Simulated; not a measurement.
# C2Cl2O4Rb2, r2SCAN: a self-consistent calculation at fixed positions

Program: an electronic-structure code (development build), plane waves with its own PAW datasets. The cell is a known structure type with other elements put in, at an estimated volume. It was generated, and needn't be a real material.

## Input

Lengths are in Å, energies in eV and positions fractional. Keys for the starting density, mixing and convergence are left out.

```yaml
crystal:
  lattice:
    - [3.105875, 3.069437, 0.0]
    - [3.105875, -3.069437, 0.0]
    - [0.898247, 0.0, -9.80935]
  atoms:
    - { symbol: C, position: [0.633, 0.367, 0.5] }
    - { symbol: C, position: [0.367, 0.633, 0.5] }
    - { symbol: Cl, position: [0.273, 0.273, 0.8811] }
    - { symbol: Cl, position: [0.727, 0.727, 0.1189] }
    - { symbol: O, position: [0.788, 0.328, 0.6109] }
    - { symbol: O, position: [0.672, 0.212, 0.3891] }
    - { symbol: O, position: [0.212, 0.672, 0.3891] }
    - { symbol: O, position: [0.328, 0.788, 0.6109] }
    - { symbol: Rb, position: [0.7732, 0.7732, 0.777] }
    - { symbol: Rb, position: [0.2268, 0.2268, 0.223] }
kpoints:
  mp_grid: { grid: [4, 4, 2], shift: [0.5, 0.5, 0.0] }
magnetization:
  spin_polarized: false
scf:
  occupations: { method: fermi_dirac }
  lower_state_search: "off"
hamiltonian:
  pseudopotentials: { kind: paw }
  xc: r2scan
basis:
  ecutwfc: 500
```

## Result

- Free energy: -11501.1431 eV per cell, -1150.1143 eV per atom (its zero depends on the PAW datasets)
- Energy extrapolated to zero smearing: -11500.9533 eV per cell
- Valence electrons: 64
- k-points at the start of the run: 12
- Spin: not polarised

Electrons near each atom are the smooth valence density's integral over a sphere (radii in Å: C 1.06, Cl 1.28, O 0.95, Rb 1.40). The spheres may overlap, only waves up to 11 Å⁻¹ are summed, and the values aren't ionic charges.

| Atom | Electrons |
|---|---|
| C 1 | 4.94 |
| C 2 | 4.94 |
| Cl 3 | 6.06 |
| Cl 4 | 6.06 |
| O 5 | 5.79 |
| O 6 | 5.79 |
| O 7 | 5.79 |
| O 8 | 5.79 |
| Rb 9 | 7.51 |
| Rb 10 | 7.51 |

Long-wave Fourier components of the smooth valence density, as its integral over the cell times exp(-iG·r), in electrons:

| h k l | d, Å | Re | Im |
|---|---|---|---|
| 0 0 1 | 9.809 | -12.9 | 0.00 |
| 0 0 2 | 4.905 | -1.61 | 0.00 |
| 0 1 0 | 4.357 | -5.93 | 0.00 |
| 1 0 0 | 4.357 | -5.93 | 0.00 |
| 0 1 1 | 4.081 | -0.53 | 0.00 |
| 1 0 1 | 4.081 | -0.53 | 0.00 |
| 0 1 -1 | 3.890 | 9.59 | 0.00 |
| 1 0 -1 | 3.890 | 9.59 | 0.00 |
| 0 1 2 | 3.367 | 0.82 | 0.00 |
| 1 0 2 | 3.367 | 0.82 | 0.00 |
| 0 0 3 | 3.270 | -4.47 | 0.00 |
| 0 1 -2 | 3.158 | -9.82 | 0.00 |
| 1 0 -2 | 3.158 | -9.82 | 0.00 |
| 1 1 0 | 3.093 | 2.45 | 0.00 |

This state isn't known to be the ground state.
